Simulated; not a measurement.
# AsC4O4, PBE: a self-consistent calculation at fixed positions

Program: an electronic-structure code (development build), plane waves with its own PAW datasets. The system is an isolated atom, molecule or cluster in a periodic box.

## Input

Lengths are in Å, energies in eV and positions fractional. Keys for the starting density, mixing and convergence are left out.

```yaml
crystal:
  lattice:
    - [12.874654, 0.0, 0.0]
    - [0.0, 13.191957, 0.0]
    - [0.0, 0.0, 12.889325]
  atoms:
    - { symbol: As, position: [0.504718623, 0.515722969, 0.444462131] }
    - { symbol: C, position: [0.563101447, 0.405697568, 0.407118019] }
    - { symbol: O, position: [0.594593778, 0.325369177, 0.370762742] }
    - { symbol: C, position: [0.403664018, 0.549011074, 0.376951141] }
    - { symbol: O, position: [0.333388092, 0.57061072, 0.333008616] }
    - { symbol: C, position: [0.611201564, 0.612915775, 0.435486994] }
    - { symbol: O, position: [0.666611908, 0.674630823, 0.427157067] }
    - { symbol: C, position: [0.47610137, 0.504634015, 0.579882372] }
    - { symbol: O, position: [0.45769699, 0.48502229, 0.666991384] }
kpoints:
  mp_grid: { grid: [1, 1, 1], shift: [0.0, 0.0, 0.0] }
magnetization:
  spin_polarized: false
scf:
  occupations: { method: fermi_dirac }
  lower_state_search: "off"
hamiltonian:
  pseudopotentials: { kind: paw }
  xc: pbe
basis:
  ecutwfc: 420
```

## Result

- Free energy: -8112.4973 eV per cell, -901.3886 eV per atom (its zero depends on the PAW datasets)
- Energy extrapolated to zero smearing: -8112.3819 eV per cell
- Valence electrons: 55
- k-points at the start of the run: 1
- Spin: not polarised

Electrons near each atom are the smooth valence density's integral over a sphere (radii in Å: As 1.40, C 1.06, O 0.95). The spheres may overlap, only waves up to 11 Å⁻¹ are summed, and the values aren't ionic charges.

| Atom | Electrons |
|---|---|
| As 1 | 16.11 |
| C 2 | 4.79 |
| O 3 | 5.82 |
| C 4 | 5.56 |
| O 5 | 6.08 |
| C 6 | 5.29 |
| O 7 | 6.09 |
| C 8 | 4.91 |
| O 9 | 5.91 |

Long-wave Fourier components of the smooth valence density, as its integral over the cell times exp(-iG·r), in electrons:

| h k l | d, Å | Re | Im |
|---|---|---|---|
| 0 1 0 | 13.192 | -44.7 | 4.90 |
| 0 0 1 | 12.889 | -41.7 | -16.4 |
| 1 0 0 | 12.875 | -44.5 | 3.34 |
| 0 1 1 | 9.219 | 35.9 | 6.29 |
| 0 1 -1 | 9.219 | 31.7 | -15.6 |
| 1 1 0 | 9.214 | 37.8 | 0.28 |
| 1 -1 0 | 9.214 | 37.0 | 2.76 |
| 1 0 1 | 9.109 | 36.5 | 5.38 |
| 1 0 -1 | 9.109 | 32.0 | -15.9 |
| 1 1 1 | 7.496 | -27.6 | -6.43 |
| 1 1 -1 | 7.496 | -27.5 | 12.1 |
| 1 -1 1 | 7.496 | -29.7 | -5.13 |
| 1 -1 -1 | 7.496 | -30.5 | 3.83 |
| 0 2 0 | 6.596 | 23.9 | -8.26 |

This state isn't known to be the ground state.
